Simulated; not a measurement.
# N2Ti2I2F, PBE +U: a self-consistent calculation at fixed positions

Program: an electronic-structure code (development build), plane waves with its own PAW datasets. The cell is a crystal's, with a point defect. It was generated, and needn't be a real material.

## Input

Lengths are in Å, energies in eV and positions fractional. Keys for the starting density, mixing and convergence are left out.

```yaml
crystal:
  lattice:
    - [4.047782, 0.002928, -0.000304]
    - [0.002611, 3.607869, 0.001393]
    - [-0.00069, 0.003549, 9.200538]
  atoms:
    - { symbol: "N", position: [0.98695, 0.051244, 0.982019], spin: 0.0 }
    - { symbol: "N", position: [0.484288, 0.505865, 0.028199], spin: 0.0 }
    - { symbol: Ti, position: [0.960289, 0.505971, 0.059451], spin: 1.0 }
    - { symbol: Ti, position: [0.48479, 0.968236, 0.914448], spin: 1.0 }
    - { symbol: I, position: [0.016571, 0.977173, 0.304341], spin: 0.0 }
    - { symbol: I, position: [0.478577, 0.450808, 0.700849], spin: 0.0 }
    - { symbol: F, position: [0.510743, 0.425522, 0.373093], spin: 0.0 }
kpoints:
  mp_grid: { grid: [5, 5, 2], shift: [0.0, 0.0, 0.5] }
magnetization:
  spin_polarized: true
scf:
  occupations: { method: fermi_dirac }
hamiltonian:
  pseudopotentials: { kind: paw }
  xc: pbe
  hubbard:
    projectors: all-electron-ortho-atomic
    sites: [{ species: Ti, l: d, u_eff: 5.59 }]
basis:
  ecutwfc: 420
```

## Result

- Free energy: -21594.9578 eV per cell, -3084.9940 eV per atom (its zero depends on the PAW datasets)
- Energy extrapolated to zero smearing: -21594.9230 eV per cell
- Valence electrons: 75
- k-points at the start of the run: 25
- Spin: collinear
- Total spin moment of the cell: about 0.7 μB

Electrons near each atom are the smooth valence density's integral over a sphere (radii in Å: N 1.02, Ti 1.40, I 1.40, F 0.96). The spheres may overlap, only waves up to 11 Å⁻¹ are summed, and the values aren't ionic charges. The spin moments are the program's own, from other spheres that don't overlap.

| Atom | Electrons | Spin moment, μB |
|---|---|---|
| N 1 | 5.09 | 0.01 |
| N 2 | 5.00 | 0.01 |
| Ti 3 | 11.65 | 0.00 |
| Ti 4 | 11.20 | 0.00 |
| I 5 | 14.97 | 0.26 |
| I 6 | 15.20 | 0.00 |
| F 7 | 6.57 | 0.25 |

Long-wave Fourier components of the smooth valence density, as its integral over the cell times exp(-iG·r), in electrons:

| h k l | d, Å | Re | Im |
|---|---|---|---|
| 0 0 1 | 9.200 | 14.5 | -3.44 |
| 0 0 2 | 4.600 | -1.81 | 8.36 |
| 1 0 0 | 4.048 | -6.43 | -1.28 |
| 1 0 -1 | 3.705 | 2.57 | 25.7 |
| 1 0 1 | 3.705 | 5.95 | -22.1 |
| 0 1 0 | 3.608 | -5.39 | -3.78 |
| 0 1 1 | 3.360 | 4.72 | -6.04 |
| 0 1 -1 | 3.358 | -0.03 | 11.7 |
| 0 0 3 | 3.067 | 30.2 | -4.59 |
| 1 0 -2 | 3.039 | 1.28 | 5.38 |
| 1 0 2 | 3.039 | 3.55 | 0.45 |
| 0 1 2 | 2.840 | -2.40 | 20.2 |
| 0 1 -2 | 2.838 | -0.75 | -17.6 |
| 1 1 0 | 2.695 | 15.9 | 2.42 |

This state isn't known to be the ground state.
